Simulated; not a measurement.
# Tb3Pd3Mg3, r2SCAN: a self-consistent calculation at fixed positions

Program: an electronic-structure code (development build), plane waves with its own PAW datasets. The cell is a known structure type with other elements put in, then strained and with its atoms displaced. It was generated, and needn't be a real material.

## Input

Lengths are in Å, energies in eV and positions fractional. Keys for the starting density, mixing and convergence are left out.

```yaml
crystal:
  lattice:
    - [3.777563, 6.502029, 0.002737]
    - [-3.87583, 6.558764, -0.029064]
    - [0.017008, -0.008129, 4.025679]
  atoms:
    - { symbol: Tb, position: [0.580331, 0.429315, 0.534326] }
    - { symbol: Tb, position: [0.415114, 0.984828, 0.446015] }
    - { symbol: Tb, position: [0.005379, 0.583308, 0.478069] }
    - { symbol: Pd, position: [0.027686, 0.992854, 0.475904] }
    - { symbol: Mg, position: [0.236964, 0.767829, 0.975213] }
    - { symbol: Mg, position: [0.754894, 0.008352, 0.001557] }
    - { symbol: Mg, position: [0.990069, 0.259461, 0.994503] }
    - { symbol: Pd, position: [0.340359, 0.319886, 0.97364] }
    - { symbol: Pd, position: [0.664025, 0.706063, 0.987463] }
kpoints:
  mp_grid: { grid: [3, 3, 5], shift: [0.0, 0.0, 0.0] }
magnetization:
  spin_polarized: false
scf:
  occupations: { method: fermi_dirac, width: 0.0491 }
  lower_state_search: standard
hamiltonian:
  pseudopotentials: { kind: paw }
  xc: r2scan
basis:
  ecutwfc: 500
```

## Result

- Free energy: -56595.7996 eV per cell, -6288.4222 eV per atom (its zero depends on the PAW datasets)
- Energy extrapolated to zero smearing: -56595.7254 eV per cell
- Valence electrons: 141
- k-points at the start of the run: 23
- Spin: not polarised

Electrons near each atom are the smooth valence density's integral over a sphere (radii in Å: Tb 1.40, Pd 1.40, Mg 1.40). The spheres may overlap, only waves up to 11 Å⁻¹ are summed, and the values aren't ionic charges.

| Atom | Electrons |
|---|---|
| Tb 1 | 16.74 |
| Tb 2 | 16.83 |
| Tb 3 | 16.75 |
| Pd 4 | 17.40 |
| Mg 5 | 9.08 |
| Mg 6 | 9.01 |
| Mg 7 | 9.00 |
| Pd 8 | 17.33 |
| Pd 9 | 17.40 |

Long-wave Fourier components of the smooth valence density, as its integral over the cell times exp(-iG·r), in electrons:

| h k l | d, Å | Re | Im |
|---|---|---|---|
| 0 1 0 | 6.646 | 1.57 | 3.96 |
| 1 0 0 | 6.560 | -3.32 | -3.00 |
| 1 1 0 | 6.530 | -4.88 | -2.51 |
| 0 0 1 | 4.026 | -2.63 | -0.83 |
| 1 -1 0 | 3.826 | 15.0 | -10.2 |
| 1 2 0 | 3.808 | 17.4 | -15.8 |
| 2 1 0 | 3.760 | 15.8 | 5.29 |
| 0 1 -1 | 3.457 | -6.22 | 5.94 |
| 1 0 1 | 3.439 | -10.8 | -0.07 |
| 1 1 -1 | 3.433 | -9.88 | -1.03 |
| 0 1 1 | 3.429 | -1.03 | -10.6 |
| 1 0 -1 | 3.423 | -7.38 | 7.36 |
| 1 1 1 | 3.421 | -14.5 | 8.92 |
| 0 2 0 | 3.323 | 12.8 | 7.25 |

This state isn't known to be the ground state.
